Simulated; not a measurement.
# Pd3Tl3Pr3, r2SCAN: a self-consistent calculation at fixed positions

Program: an electronic-structure code (development build), plane waves with its own PAW datasets. The cell is disordered. It was generated, and needn't be a real material.

## Input

Lengths are in Å, energies in eV and positions fractional. Keys for the starting density, mixing and convergence are left out.

```yaml
crystal:
  lattice:
    - [4.624044, 0.696104, 0.061885]
    - [0.313302, 6.29105, 0.000479]
    - [-0.881112, 0.17278, 7.282323]
  atoms:
    - { symbol: Pd, position: [0.731045, 0.517492, 0.461899] }
    - { symbol: Tl, position: [0.851661, 0.00745, 0.379777] }
    - { symbol: Tl, position: [0.379822, 0.820431, 0.248652] }
    - { symbol: Tl, position: [0.170265, 0.043232, 0.935111] }
    - { symbol: Pd, position: [0.207575, 0.671422, 0.547504] }
    - { symbol: Pd, position: [0.89174, 0.699953, 0.123038] }
    - { symbol: Pr, position: [0.262383, 0.299436, 0.302469] }
    - { symbol: Pr, position: [0.689054, 0.855458, 0.738744] }
    - { symbol: Pr, position: [0.450807, 0.428513, 0.895801] }
kpoints:
  mp_grid: { grid: [4, 3, 3], shift: [0.5, 0.0, 0.0] }
magnetization:
  spin_polarized: false
scf:
  occupations: { method: fermi_dirac }
  lower_state_search: standard
hamiltonian:
  pseudopotentials: { kind: paw }
  xc: r2scan
basis:
  ecutwfc: 500
```

## Result

- Free energy: -76175.3828 eV per cell, -8463.9314 eV per atom (its zero depends on the PAW datasets)
- Energy extrapolated to zero smearing: -76174.8848 eV per cell
- Valence electrons: 132
- k-points at the start of the run: 18
- Spin: not polarised

Electrons near each atom are the smooth valence density's integral over a sphere (radii in Å: Pd 1.40, Tl 1.40, Pr 1.40). The spheres may overlap, only waves up to 11 Å⁻¹ are summed, and the values aren't ionic charges.

| Atom | Electrons |
|---|---|
| Pd 1 | 17.45 |
| Tl 2 | 11.66 |
| Tl 3 | 11.78 |
| Tl 4 | 11.58 |
| Pd 5 | 17.60 |
| Pd 6 | 17.47 |
| Pr 7 | 10.56 |
| Pr 8 | 10.54 |
| Pr 9 | 10.42 |

Long-wave Fourier components of the smooth valence density, as its integral over the cell times exp(-iG·r), in electrons:

| h k l | d, Å | Re | Im |
|---|---|---|---|
| 0 0 1 | 7.294 | -13.5 | -18.2 |
| 0 1 0 | 6.170 | -8.56 | 31.7 |
| 0 1 1 | 4.803 | 17.1 | -6.22 |
| 0 1 -1 | 4.623 | 10.3 | -7.41 |
| 1 0 0 | 4.557 | 5.00 | -0.86 |
| 1 1 0 | 4.078 | -0.14 | 3.36 |
| 1 0 -1 | 4.067 | -1.78 | 1.63 |
| 1 0 1 | 3.690 | 3.33 | -14.0 |
| 1 1 -1 | 3.672 | -9.53 | -7.80 |
| 0 0 2 | 3.647 | 10.4 | 9.66 |
| 1 1 1 | 3.457 | -15.9 | 7.70 |
| 1 -1 0 | 3.358 | 13.4 | -11.4 |
| 0 1 2 | 3.194 | 8.58 | 8.63 |
| 1 -1 -1 | 3.174 | 22.1 | -10.1 |

This state isn't known to be the ground state.
